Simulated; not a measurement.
# CsP3Zn4, a composed functional: a self-consistent calculation at fixed positions

Program: an electronic-structure code (development build), plane waves with its own PAW datasets. The cell matches entry 4326067 of the Crystallography Open Database, at 1.045 times its volume per atom.

## Input

Lengths are in Å, energies in eV and positions fractional. Keys for the starting density, mixing and convergence are left out.

```yaml
crystal:
  lattice:
    - [4.145441, 0.0, 0.0]
    - [0.0, 4.145441, 0.0]
    - [0.0, 0.0, 10.484711]
  atoms:
    - { symbol: Cs, position: [0.0, 0.0, 0.5] }
    - { symbol: P, position: [0.5, 0.5, 0.27771] }
    - { symbol: P, position: [0.5, 0.5, 0.72229] }
    - { symbol: P, position: [0.0, 0.0, 0.0] }
    - { symbol: Zn, position: [0.0, 0.5, 0.15339] }
    - { symbol: Zn, position: [0.5, 0.0, 0.15339] }
    - { symbol: Zn, position: [0.0, 0.5, 0.84661] }
    - { symbol: Zn, position: [0.5, 0.0, 0.84661] }
kpoints:
  mp_grid: { grid: [4, 4, 2], shift: [0.5, 0.5, 0.0] }
magnetization:
  spin_polarized: false
scf:
  occupations: { method: fermi_dirac }
  lower_state_search: "off"
hamiltonian:
  pseudopotentials: { kind: paw }
  xc:
    exchange: { pbe: { weight: 1.0, kappa: 0.805, mu: 0.1585 } }
    correlation: pbesol
basis:
  ecutwfc: 420
```

## Result

- Free energy: -21053.8858 eV per cell, -2631.7357 eV per atom (its zero depends on the PAW datasets)
- Energy extrapolated to zero smearing: -21053.8857 eV per cell
- Valence electrons: 72
- k-points at the start of the run: 6
- Spin: not polarised

Electrons near each atom are the smooth valence density's integral over a sphere (radii in Å: Cs 1.40, P 1.39, Zn 1.40). The spheres may overlap, only waves up to 11 Å⁻¹ are summed, and the values aren't ionic charges.

| Atom | Electrons |
|---|---|
| Cs 1 | 6.72 |
| P 2 | 4.54 |
| P 3 | 4.54 |
| P 4 | 4.60 |
| Zn 5 | 11.29 |
| Zn 6 | 11.29 |
| Zn 7 | 11.29 |
| Zn 8 | 11.29 |

Long-wave Fourier components of the smooth valence density, as its integral over the cell times exp(-iG·r), in electrons:

| h k l | d, Å | Re | Im |
|---|---|---|---|
| 0 0 1 | 10.485 | 21.3 | 0.00 |
| 0 0 2 | 5.242 | -11.9 | 0.00 |
| 0 1 0 | 4.145 | 1.70 | 0.00 |
| 1 0 0 | 4.145 | 1.70 | 0.00 |
| 0 1 1 | 3.855 | -0.74 | 0.00 |
| 0 1 -1 | 3.855 | -0.74 | 0.00 |
| 1 0 1 | 3.855 | -0.74 | 0.00 |
| 1 0 -1 | 3.855 | -0.74 | 0.00 |
| 0 0 3 | 3.495 | -34.2 | 0.00 |
| 0 1 2 | 3.252 | 9.56 | 0.00 |
| 0 1 -2 | 3.252 | 9.56 | 0.00 |
| 1 0 2 | 3.252 | 9.56 | 0.00 |
| 1 0 -2 | 3.252 | 9.56 | 0.00 |
| 1 1 0 | 2.931 | -25.2 | 0.00 |

This state isn't known to be the ground state.
